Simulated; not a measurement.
# Ag2La4S6, r2SCAN: a self-consistent calculation at fixed positions

Program: an electronic-structure code (development build), plane waves with its own PAW datasets. The cell is a known structure type with other elements put in, then strained and with its atoms displaced. It was generated, and needn't be a real material.

## Input

Lengths are in Å, energies in eV and positions fractional. Keys for the starting density, mixing and convergence are left out.

```yaml
crystal:
  lattice:
    - [4.153241, -0.025014, 0.049877]
    - [2.120966, -7.163905, 0.032628]
    - [-0.127869, 0.01112, -10.500857]
  atoms:
    - { symbol: Ag, position: [0.427776, 0.095735, 0.246159] }
    - { symbol: Ag, position: [0.522821, 0.947982, 0.764025] }
    - { symbol: La, position: [0.954036, 0.011216, 0.485482] }
    - { symbol: La, position: [0.970157, 0.984592, 0.011112] }
    - { symbol: La, position: [0.796455, 0.479108, 0.241118] }
    - { symbol: La, position: [0.314341, 0.460112, 0.755734] }
    - { symbol: S, position: [0.021948, 0.863678, 0.244582] }
    - { symbol: S, position: [0.021064, 0.129695, 0.764286] }
    - { symbol: S, position: [0.320495, 0.262515, 0.474025] }
    - { symbol: S, position: [0.608799, 0.76038, 0.973278] }
    - { symbol: S, position: [0.503573, 0.736602, 0.542189] }
    - { symbol: S, position: [0.334051, 0.263255, 0.053338] }
kpoints:
  mp_grid: { grid: [5, 3, 2], shift: [0.5, 0.5, 0.0] }
magnetization:
  spin_polarized: false
scf:
  occupations: { method: fermi_dirac }
  lower_state_search: "off"
hamiltonian:
  pseudopotentials: { kind: paw }
  xc: r2scan
basis:
  ecutwfc: 500
```

## Result

- Free energy: -45718.8009 eV per cell, -3809.9001 eV per atom (its zero depends on the PAW datasets)
- Energy extrapolated to zero smearing: -45718.7047 eV per cell
- Valence electrons: 118
- k-points at the start of the run: 16
- Spin: not polarised

Electrons near each atom are the smooth valence density's integral over a sphere (radii in Å: Ag 1.40, La 1.40, S 1.32). The spheres may overlap, only waves up to 11 Å⁻¹ are summed, and the values aren't ionic charges.

| Atom | Electrons |
|---|---|
| Ag 1 | 18.21 |
| Ag 2 | 18.30 |
| La 3 | 8.29 |
| La 4 | 8.39 |
| La 5 | 8.06 |
| La 6 | 8.04 |
| S 7 | 5.47 |
| S 8 | 5.63 |
| S 9 | 5.39 |
| S 10 | 5.45 |
| S 11 | 5.31 |
| S 12 | 5.43 |

Long-wave Fourier components of the smooth valence density, as its integral over the cell times exp(-iG·r), in electrons:

| h k l | d, Å | Re | Im |
|---|---|---|---|
| 0 0 1 | 10.498 | 3.53 | -2.04 |
| 0 1 0 | 7.151 | 37.6 | -7.23 |
| 0 1 -1 | 5.915 | 13.4 | 0.36 |
| 0 1 1 | 5.905 | -9.03 | 2.72 |
| 0 0 2 | 5.249 | -24.9 | 0.31 |
| 0 1 -2 | 4.235 | -7.48 | 3.44 |
| 0 1 2 | 4.228 | -9.15 | 9.78 |
| 1 1 0 | 4.000 | -21.7 | -0.84 |
| 1 0 0 | 3.974 | -20.0 | -6.75 |
| 1 1 -1 | 3.768 | -6.10 | -0.48 |
| 1 0 -1 | 3.745 | -0.15 | 8.51 |
| 1 1 1 | 3.709 | -1.44 | 2.42 |
| 1 0 1 | 3.690 | -0.69 | -4.27 |
| 0 2 0 | 3.575 | 21.6 | 0.49 |

This state isn't known to be the ground state.
